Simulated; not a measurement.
# AlTiO3, r2SCANh: a self-consistent calculation at fixed positions

Program: an electronic-structure code (development build), plane waves with its own PAW datasets. The cell is a known structure type with other elements put in, at an estimated volume. It was generated, and needn't be a real material.

## Input

Lengths are in Å, energies in eV and positions fractional. Keys for the starting density, mixing and convergence are left out.

```yaml
crystal:
  lattice:
    - [3.61848352, 0.0, 0.0]
    - [0.0, 3.61848352, 0.0]
    - [0.0, 0.0, 3.61848352]
  atoms:
    - { symbol: Al, position: [0.0, 0.0, 0.0] }
    - { symbol: Ti, position: [0.5, 0.5, 0.5], spin: 1.0 }
    - { symbol: O, position: [0.0, 0.5, 0.5] }
    - { symbol: O, position: [0.5, 0.0, 0.5] }
    - { symbol: O, position: [0.5, 0.5, 0.0] }
kpoints:
  mp_grid: { grid: [3, 3, 3], shift: [0, 0, 0] }
magnetization:
  spin_polarized: true
scf:
  occupations: { method: fermi_dirac }
hamiltonian:
  pseudopotentials: { kind: paw }
  xc: r2scanh
basis:
  ecutwfc: 500
```

## Result

The hybrid ran on the mesh above. Its free energy and density were then corrected to a 5×5×5 mesh, by adding the change that an r2SCAN run showed between the two meshes.

- Free energy: -4750.9385 eV per cell, -950.1877 eV per atom (its zero depends on the PAW datasets)
- Valence electrons: 33
- k-points at the start of the run: 4
- Spin: collinear
- Total spin moment of the cell: about 0.1 μB

Electrons near each atom are the smooth valence density's integral over a sphere (radii in Å: Al 1.40, Ti 1.40, O 0.95). The spheres may overlap, only waves up to 11 Å⁻¹ are summed, and the values aren't ionic charges. The spin moments are the program's own, from other spheres that don't overlap.

| Atom | Electrons | Spin moment, μB |
|---|---|---|
| Al 1 | 1.60 | 0.04 |
| Ti 2 | 13.79 | 0.00 |
| O 3 | 5.90 | 0.01 |
| O 4 | 5.90 | 0.01 |
| O 5 | 5.90 | 0.01 |

Long-wave Fourier components of the smooth valence density, as its integral over the cell times exp(-iG·r), in electrons:

| h k l | d, Å | Re | Im |
|---|---|---|---|
| 0 0 1 | 3.619 | -12.4 | 0.00 |
| 0 1 0 | 3.619 | -12.4 | 0.00 |
| 1 0 0 | 3.619 | -12.4 | 0.00 |
| 0 1 1 | 2.559 | 2.34 | 0.00 |
| 0 1 -1 | 2.559 | 2.34 | 0.00 |
| 1 0 1 | 2.559 | 2.34 | 0.00 |
| 1 0 -1 | 2.559 | 2.34 | 0.00 |
| 1 1 0 | 2.559 | 2.34 | 0.00 |
| 1 -1 0 | 2.559 | 2.34 | 0.00 |
| 1 1 1 | 2.089 | 4.68 | 0.00 |
| 1 1 -1 | 2.089 | 4.68 | 0.00 |
| 1 -1 1 | 2.089 | 4.68 | 0.00 |
| 1 -1 -1 | 2.089 | 4.68 | 0.00 |
| 0 0 2 | 1.809 | 12.0 | 0.00 |

This state isn't known to be the ground state. A hybrid can settle in a wrong state on a partly filled d or f shell, so these values are doubtful.
